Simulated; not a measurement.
# BiTl5I2Na2, LDA: a self-consistent calculation at fixed positions

Program: an electronic-structure code (development build), plane waves with its own PAW datasets. The cell is a crystal's, with a point defect. It was generated, and needn't be a real material.

## Input

Lengths are in Å, energies in eV and positions fractional. Keys for the starting density, mixing and convergence are left out.

```yaml
crystal:
  lattice:
    - [3.647444, 6.393166, 0.020447]
    - [-3.716565, 6.433073, -0.004793]
    - [0.022461, 0.008043, 6.61947]
  atoms:
    - { symbol: Bi, position: [0.172208, 0.150702, 0.233936] }
    - { symbol: Tl, position: [0.836923, 0.331698, 0.747562] }
    - { symbol: Tl, position: [0.685081, 0.169425, 0.232673] }
    - { symbol: Tl, position: [0.836916, 0.825387, 0.765217] }
    - { symbol: Tl, position: [0.16915, 0.683381, 0.252577] }
    - { symbol: Tl, position: [0.323914, 0.844694, 0.747124] }
    - { symbol: I, position: [0.671821, 0.683354, 0.244577] }
    - { symbol: I, position: [0.33671, 0.326211, 0.745873] }
    - { symbol: Na, position: [0.006065, 0.982965, 0.004643] }
    - { symbol: Na, position: [0.999699, 0.998844, 0.490319] }
kpoints:
  mp_grid: { grid: [3, 3, 3], shift: [0.5, 0.0, 0.0] }
magnetization:
  spin_polarized: false
scf:
  occupations: { method: fermi_dirac }
  lower_state_search: "off"
hamiltonian:
  pseudopotentials: { kind: paw }
  xc: lda
basis:
  ecutwfc: 420
```

## Result

- Free energy: -85460.4486 eV per cell, -8546.0449 eV per atom (its zero depends on the PAW datasets)
- Energy extrapolated to zero smearing: -85460.3457 eV per cell
- Valence electrons: 132
- k-points at the start of the run: 14
- Spin: not polarised

Electrons near each atom are the smooth valence density's integral over a sphere (radii in Å: Bi 1.40, Tl 1.40, I 1.40, Na 1.40). The spheres may overlap, only waves up to 11 Å⁻¹ are summed, and the values aren't ionic charges.

| Atom | Electrons |
|---|---|
| Bi 1 | 12.85 |
| Tl 2 | 11.22 |
| Tl 3 | 11.25 |
| Tl 4 | 11.24 |
| Tl 5 | 11.27 |
| Tl 6 | 11.24 |
| I 7 | 14.98 |
| I 8 | 15.00 |
| Na 9 | 8.95 |
| Na 10 | 8.83 |

Long-wave Fourier components of the smooth valence density, as its integral over the cell times exp(-iG·r), in electrons:

| h k l | d, Å | Re | Im |
|---|---|---|---|
| 0 0 1 | 6.619 | 3.16 | -2.42 |
| 0 1 0 | 6.416 | 17.6 | 0.70 |
| 1 1 0 | 6.413 | 12.2 | -2.17 |
| 1 0 0 | 6.356 | 15.1 | -1.77 |
| 0 1 -1 | 4.618 | -5.75 | 3.91 |
| 1 1 1 | 4.612 | -8.62 | -1.22 |
| 1 0 1 | 4.601 | 6.42 | -0.47 |
| 1 1 -1 | 4.600 | 7.25 | 2.35 |
| 0 1 1 | 4.596 | 8.92 | -3.27 |
| 1 0 -1 | 4.569 | -5.43 | 3.09 |
| 1 2 0 | 3.715 | 20.0 | -3.00 |
| 1 -1 0 | 3.682 | 22.7 | -3.64 |
| 2 1 0 | 3.680 | 20.2 | -1.82 |
| 0 0 2 | 3.310 | -54.3 | -3.08 |

This state isn't known to be the ground state.
